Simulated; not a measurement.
# GeTl4, r2SCAN: a self-consistent calculation at fixed positions

Program: an electronic-structure code (development build), plane waves with its own PAW datasets. The cell is a known structure type with other elements put in, then strained and with its atoms displaced. It was generated, and needn't be a real material.

## Input

Lengths are in Å, energies in eV and positions fractional. Keys for the starting density, mixing and convergence are left out.

```yaml
crystal:
  lattice:
    - [5.433489, 0.029381, 0.031209]
    - [0.029381, 5.346744, 0.007611]
    - [0.031209, 0.007611, 5.427845]
  atoms:
    - { symbol: Ge, position: [0.990812, 0.996687, 0.956632] }
    - { symbol: Tl, position: [0.270693, 0.259223, 0.234431] }
    - { symbol: Tl, position: [0.75325, 0.767097, 0.230649] }
    - { symbol: Tl, position: [0.2283, 0.776019, 0.762325] }
    - { symbol: Tl, position: [0.755314, 0.234719, 0.764567] }
kpoints:
  mp_grid: { grid: [4, 4, 4], shift: [0.5, 0.0, 0.0] }
magnetization:
  spin_polarized: false
scf:
  occupations: { method: gaussian, width: 0.0476 }
  lower_state_search: "off"
hamiltonian:
  pseudopotentials: { kind: paw }
  xc: r2scan
basis:
  ecutwfc: 500
```

## Result

- Free energy: -50129.1518 eV per cell, -10025.8304 eV per atom (its zero depends on the PAW datasets)
- Energy extrapolated to zero smearing: -50129.1504 eV per cell
- Valence electrons: 66
- k-points at the start of the run: 32
- Spin: not polarised

Electrons near each atom are the smooth valence density's integral over a sphere (radii in Å: Ge 1.40, Tl 1.40). The spheres may overlap, only waves up to 11 Å⁻¹ are summed, and the values aren't ionic charges.

| Atom | Electrons |
|---|---|
| Ge 1 | 14.51 |
| Tl 2 | 11.27 |
| Tl 3 | 11.37 |
| Tl 4 | 11.66 |
| Tl 5 | 11.59 |

Long-wave Fourier components of the smooth valence density, as its integral over the cell times exp(-iG·r), in electrons:

| h k l | d, Å | Re | Im |
|---|---|---|---|
| 1 0 0 | 5.433 | 12.8 | 0.90 |
| 0 0 1 | 5.428 | 15.8 | 3.38 |
| 0 1 0 | 5.346 | 15.3 | 0.14 |
| 1 0 1 | 3.862 | 10.5 | 6.31 |
| 1 1 0 | 3.832 | 11.2 | 3.85 |
| 1 0 -1 | 3.818 | 10.9 | -4.41 |
| 0 1 1 | 3.814 | 10.8 | 5.03 |
| 0 1 -1 | 3.804 | 10.9 | -4.46 |
| 1 -1 0 | 3.790 | 11.5 | -0.88 |
| 1 1 1 | 3.145 | 11.1 | 32.4 |
| 1 -1 1 | 3.116 | 11.1 | -25.1 |
| 1 1 -1 | 3.115 | 7.47 | -30.0 |
| 1 -1 -1 | 3.099 | 8.73 | 25.5 |
| 2 0 0 | 2.716 | -15.1 | 1.65 |

This state isn't known to be the ground state.
